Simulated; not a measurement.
# Cr8As6, a composed functional: a self-consistent calculation at fixed positions

Program: an electronic-structure code (development build), plane waves with its own PAW datasets. The cell is strained, with displaced atoms. It was generated, and needn't be a real material.

## Input

Lengths are in Å, energies in eV and positions fractional. Keys for the starting density, mixing and convergence are left out.

```yaml
crystal:
  lattice:
    - [0.026702, 3.507402, 0.117099]
    - [6.395986, -1.704066, 0.059548]
    - [1.748966, -0.285784, -8.883319]
  atoms:
    - { symbol: Cr, position: [0.656383, 0.325117, 0.554351] }
    - { symbol: As, position: [0.828796, 0.647407, 0.654773] }
    - { symbol: Cr, position: [0.435536, 0.872252, 0.720471] }
    - { symbol: As, position: [0.376463, 0.737944, 0.981395] }
    - { symbol: Cr, position: [0.005061, 0.017695, 0.498271] }
    - { symbol: Cr, position: [0.565705, 0.142369, 0.281288] }
    - { symbol: As, position: [0.652848, 0.28532, 0.017242] }
    - { symbol: Cr, position: [0.358229, 0.707898, 0.447688] }
    - { symbol: As, position: [0.936989, 0.878562, 0.271376] }
    - { symbol: As, position: [0.194896, 0.382993, 0.353512] }
    - { symbol: As, position: [0.074649, 0.137557, 0.740241] }
    - { symbol: Cr, position: [0.007397, 0.004627, 0.997435] }
    - { symbol: Cr, position: [0.219224, 0.453679, 0.825448] }
    - { symbol: Cr, position: [0.780237, 0.570067, 0.158641] }
kpoints:
  mp_grid: { grid: [5, 3, 2], shift: [0.0, 0.0, 0.5] }
magnetization:
  spin_polarized: false
scf:
  occupations: { method: gaussian, width: 0.1696 }
  lower_state_search: "off"
hamiltonian:
  pseudopotentials: { kind: paw }
  xc: { exchange: r2scan, correlation: pbesol }
basis:
  ecutwfc: 500
```

## Result

- Free energy: -56309.4396 eV per cell, -4022.1028 eV per atom (its zero depends on the PAW datasets)
- Energy extrapolated to zero smearing: -56309.2888 eV per cell
- Valence electrons: 202
- k-points at the start of the run: 15
- Spin: not polarised

Electrons near each atom are the smooth valence density's integral over a sphere (radii in Å: Cr 1.40, As 1.40). The spheres may overlap, only waves up to 11 Å⁻¹ are summed, and the values aren't ionic charges.

| Atom | Electrons |
|---|---|
| Cr 1 | 13.54 |
| As 2 | 14.73 |
| Cr 3 | 13.81 |
| As 4 | 14.55 |
| Cr 5 | 13.78 |
| Cr 6 | 13.71 |
| As 7 | 14.45 |
| Cr 8 | 13.60 |
| As 9 | 14.71 |
| As 10 | 14.65 |
| As 11 | 14.73 |
| Cr 12 | 13.63 |
| Cr 13 | 13.65 |
| Cr 14 | 13.60 |

Long-wave Fourier components of the smooth valence density, as its integral over the cell times exp(-iG·r), in electrons:

| h k l | d, Å | Re | Im |
|---|---|---|---|
| 0 0 1 | 8.899 | -7.97 | 1.58 |
| 0 1 0 | 6.310 | 5.74 | 1.26 |
| 0 1 1 | 5.637 | -4.18 | 0.13 |
| 0 1 -1 | 4.766 | 1.16 | 1.14 |
| 0 0 2 | 4.450 | 0.41 | 1.85 |
| 0 1 2 | 3.982 | 6.56 | 1.89 |
| 1 0 0 | 3.398 | 8.00 | -0.26 |
| 0 1 -2 | 3.368 | -9.22 | -2.39 |
| 1 -1 0 | 3.350 | 8.86 | 0.23 |
| 1 -1 -1 | 3.256 | 8.11 | -0.05 |
| 1 0 -1 | 3.193 | -18.1 | 0.82 |
| 1 0 1 | 3.156 | 10.2 | 3.05 |
| 0 2 0 | 3.155 | -5.90 | 1.75 |
| 0 2 1 | 3.154 | 6.11 | -2.17 |

This state isn't known to be the ground state.
